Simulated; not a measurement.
# Ag2Ga2Se4, PBE: a self-consistent calculation at fixed positions

Program: an electronic-structure code (development build), plane waves with its own PAW datasets. The cell is strained, with displaced atoms. It was generated, and needn't be a real material.

## Input

Lengths are in Å, energies in eV and positions fractional. Keys for the starting density, mixing and convergence are left out.

```yaml
crystal:
  lattice:
    - [0.04456, 6.107436, -0.071184]
    - [6.22979, 0.04456, 0.134264]
    - [3.014892, 3.14083, -5.603852]
  atoms:
    - { symbol: Ag, position: [0.008793, 0.985453, 0.988133] }
    - { symbol: Ag, position: [0.738984, 0.24336, 0.503264] }
    - { symbol: Ga, position: [0.494027, 0.511455, 0.978711] }
    - { symbol: Ga, position: [0.255801, 0.732218, 0.509771] }
    - { symbol: Se, position: [0.378154, 0.399029, 0.732131] }
    - { symbol: Se, position: [0.610687, 0.114237, 0.251444] }
    - { symbol: Se, position: [0.851646, 0.83632, 0.762468] }
    - { symbol: Se, position: [0.138586, 0.630565, 0.258941] }
kpoints:
  mp_grid: { grid: [4, 3, 3], shift: [0.5, 0.5, 0.0] }
magnetization:
  spin_polarized: false
scf:
  occupations: { method: gaussian, width: 0.0862 }
  lower_state_search: "off"
hamiltonian:
  pseudopotentials: { kind: paw }
  xc: pbe
basis:
  ecutwfc: 420
```

## Result

- Free energy: -44626.6386 eV per cell, -5578.3298 eV per atom (its zero depends on the PAW datasets)
- Energy extrapolated to zero smearing: -44626.6386 eV per cell
- Valence electrons: 128
- k-points at the start of the run: 18
- Spin: not polarised

Electrons near each atom are the smooth valence density's integral over a sphere (radii in Å: Ag 1.40, Ga 1.40, Se 1.40). The spheres may overlap, only waves up to 11 Å⁻¹ are summed, and the values aren't ionic charges.

| Atom | Electrons |
|---|---|
| Ag 1 | 18.01 |
| Ag 2 | 18.03 |
| Ga 3 | 11.91 |
| Ga 4 | 11.98 |
| Se 5 | 15.09 |
| Se 6 | 14.96 |
| Se 7 | 15.05 |
| Se 8 | 15.03 |

Long-wave Fourier components of the smooth valence density, as the integral over the cell of the density times exp(-iG·r), in electrons:

| h k l | d, Å | Re | Im |
|---|---|---|---|
| 0 0 1 | 5.630 | -1.52 | 3.62 |
| 0 1 0 | 5.551 | 1.68 | 1.71 |
| 1 0 1 | 5.421 | 5.44 | -4.37 |
| 0 1 1 | 5.350 | 4.85 | 3.68 |
| 1 0 0 | 5.315 | 0.24 | 3.74 |
| 1 1 1 | 4.392 | 0.23 | -2.41 |
| 1 -1 0 | 4.326 | -0.27 | 0.85 |
| 1 -1 1 | 3.511 | 47.1 | 46.5 |
| 1 1 0 | 3.486 | 44.1 | 48.6 |
| 1 1 2 | 3.440 | 48.6 | -41.1 |
| 1 -1 -1 | 3.355 | 46.3 | -49.9 |
| 0 1 -1 | 3.278 | 9.11 | 11.6 |
| 1 0 2 | 3.232 | 2.93 | 6.15 |
| 1 0 -1 | 3.164 | 8.59 | -2.72 |

This state isn't known to be the ground state.
